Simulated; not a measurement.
# Dy10Ru4, a composed functional: a self-consistent calculation at fixed positions

Program: an electronic-structure code (development build), plane waves with its own PAW datasets. The cell is disordered. It was generated, and needn't be a real material.

## Input

Lengths are in Å, energies in eV and positions fractional. Keys for the starting density, mixing and convergence are left out.

```yaml
crystal:
  lattice:
    - [6.91992, 0.361304, -0.24569]
    - [-0.385946, 7.091583, -1.27538]
    - [0.618376, 0.086832, 7.710518]
  atoms:
    - { symbol: Dy, position: [0.212486, 0.808588, 0.089871] }
    - { symbol: Dy, position: [0.967817, 0.955089, 0.435225] }
    - { symbol: Dy, position: [0.060212, 0.480623, 0.280692] }
    - { symbol: Dy, position: [0.474887, 0.896414, 0.778803] }
    - { symbol: Ru, position: [0.16195, 0.433184, 0.88745] }
    - { symbol: Ru, position: [0.742849, 0.221742, 0.280453] }
    - { symbol: Ru, position: [0.950468, 0.153547, 0.975347] }
    - { symbol: Ru, position: [0.213057, 0.621552, 0.623774] }
    - { symbol: Dy, position: [0.48726, 0.617959, 0.329769] }
    - { symbol: Dy, position: [0.708166, 0.238404, 0.701262] }
    - { symbol: Dy, position: [0.777444, 0.583771, 0.004516] }
    - { symbol: Dy, position: [0.317193, 0.230898, 0.504027] }
    - { symbol: Dy, position: [0.391241, 0.219627, 0.094132] }
    - { symbol: Dy, position: [0.801835, 0.628582, 0.611033] }
kpoints:
  mp_grid: { grid: [3, 3, 3], shift: [0.0, 0.5, 0.5] }
magnetization:
  spin_polarized: false
scf:
  occupations: { method: fermi_dirac }
  lower_state_search: "off"
hamiltonian:
  pseudopotentials: { kind: paw }
  xc: { exchange: { rpbe: 0.55, pbe: 0.45 }, correlation: lyp }
basis:
  ecutwfc: 420
```

## Result

- Free energy: -129508.3682 eV per cell, -9250.5977 eV per atom (its zero depends on the PAW datasets)
- Energy extrapolated to zero smearing: -129504.9872 eV per cell
- Valence electrons: 264
- k-points at the start of the run: 14
- Spin: not polarised

Electrons near each atom are the smooth valence density's integral over a sphere (radii in Å: Dy 1.40, Ru 1.40). The spheres may overlap, only waves up to 11 Å⁻¹ are summed, and the values aren't ionic charges.

| Atom | Electrons |
|---|---|
| Dy 1 | 18.06 |
| Dy 2 | 18.01 |
| Dy 3 | 18.16 |
| Dy 4 | 18.07 |
| Ru 5 | 15.01 |
| Ru 6 | 14.95 |
| Ru 7 | 14.87 |
| Ru 8 | 15.08 |
| Dy 9 | 18.06 |
| Dy 10 | 18.07 |
| Dy 11 | 18.02 |
| Dy 12 | 18.00 |
| Dy 13 | 18.09 |
| Dy 14 | 18.13 |

Long-wave Fourier components of the smooth valence density, as its integral over the cell times exp(-iG·r), in electrons:

| h k l | d, Å | Re | Im |
|---|---|---|---|
| 0 0 1 | 7.616 | -2.29 | -6.44 |
| 0 1 0 | 7.111 | -27.3 | -10.9 |
| 1 0 0 | 6.926 | 9.85 | -7.96 |
| 0 1 -1 | 5.703 | 8.07 | -14.0 |
| 1 0 1 | 5.247 | -11.0 | -17.3 |
| 1 0 -1 | 5.010 | 15.7 | 2.39 |
| 1 1 0 | 4.991 | -2.47 | 2.89 |
| 1 -1 0 | 4.932 | -18.0 | -4.25 |
| 0 1 1 | 4.806 | -5.13 | 0.70 |
| 1 -1 1 | 4.458 | -25.3 | -20.9 |
| 1 1 -1 | 4.349 | -12.9 | -0.39 |
| 1 1 1 | 4.020 | -3.35 | -41.6 |
| 1 -1 -1 | 3.881 | -15.6 | 15.0 |
| 0 0 2 | 3.808 | 8.79 | -9.67 |

This state isn't known to be the ground state.
